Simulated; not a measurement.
# Li2As2S4, r2SCAN: a self-consistent calculation at fixed positions

Program: an electronic-structure code (development build), plane waves with its own PAW datasets. The cell is a known structure type with other elements put in, at an estimated volume, with no exact symmetry. It was generated, and needn't be a real material.

## Input

Lengths are in Å, energies in eV and positions fractional. Keys for the starting density, mixing and convergence are left out.

```yaml
crystal:
  lattice:
    - [5.23535133, 0.06357807, -0.12763344]
    - [-0.07534822, 5.39767606, -0.04829157]
    - [-0.20753265, -0.31087489, 5.50136183]
  atoms:
    - { symbol: Li, position: [0.274715, 0.748086, 0.127783] }
    - { symbol: Li, position: [0.686828, 0.288127, 0.979966] }
    - { symbol: As, position: [0.189531, 0.266903, 0.477104] }
    - { symbol: As, position: [0.816915, 0.810571, 0.546616] }
    - { symbol: S, position: [0.27524, 0.7016, 0.521308] }
    - { symbol: S, position: [0.763945, 0.275559, 0.5429] }
    - { symbol: S, position: [0.285066, 0.251757, 0.989467] }
    - { symbol: S, position: [0.749122, 0.746482, 0.973453] }
kpoints:
  mp_grid: { grid: [4, 4, 4], shift: [0.0, 0.5, 0.0] }
magnetization:
  spin_polarized: false
scf:
  occupations: { method: fermi_dirac }
  lower_state_search: "off"
hamiltonian:
  pseudopotentials: { kind: paw }
  xc: r2scan
basis:
  ecutwfc: 500
```

## Result

- Free energy: -13765.7400 eV per cell, -1720.7175 eV per atom (its zero depends on the PAW datasets)
- Energy extrapolated to zero smearing: -13765.7233 eV per cell
- Valence electrons: 60
- k-points at the start of the run: 32
- Spin: not polarised

Electrons near each atom are the smooth valence density's integral over a sphere (radii in Å: Li 1.40, As 1.40, S 1.32). The spheres may overlap, only waves up to 11 Å⁻¹ are summed, and the values aren't ionic charges.

| Atom | Electrons |
|---|---|
| Li 1 | 2.76 |
| Li 2 | 2.98 |
| As 3 | 13.83 |
| As 4 | 13.73 |
| S 5 | 5.31 |
| S 6 | 5.31 |
| S 7 | 5.23 |
| S 8 | 5.22 |

Long-wave Fourier components of the smooth valence density, as the integral over the cell of the density times exp(-iG·r), in electrons:

| h k l | d, Å | Re | Im |
|---|---|---|---|
| 0 0 1 | 5.492 | -20.5 | 3.42 |
| 0 1 0 | 5.387 | 0.51 | -0.96 |
| 1 0 0 | 5.227 | 7.22 | -0.28 |
| 0 1 -1 | 3.977 | 0.94 | -0.57 |
| 1 0 -1 | 3.911 | -3.14 | 0.25 |
| 1 -1 0 | 3.762 | 17.9 | 4.39 |
| 1 1 0 | 3.741 | -14.7 | 5.46 |
| 0 1 1 | 3.726 | -4.59 | 1.41 |
| 1 0 1 | 3.673 | -16.9 | 1.86 |
| 1 1 -1 | 3.230 | 11.1 | -2.00 |
| 1 -1 1 | 3.104 | -9.69 | -4.52 |
| 1 -1 -1 | 3.103 | -11.8 | -9.26 |
| 1 1 1 | 2.970 | 6.65 | -4.54 |
| 0 0 2 | 2.746 | 26.7 | -4.26 |

This state isn't known to be the ground state.
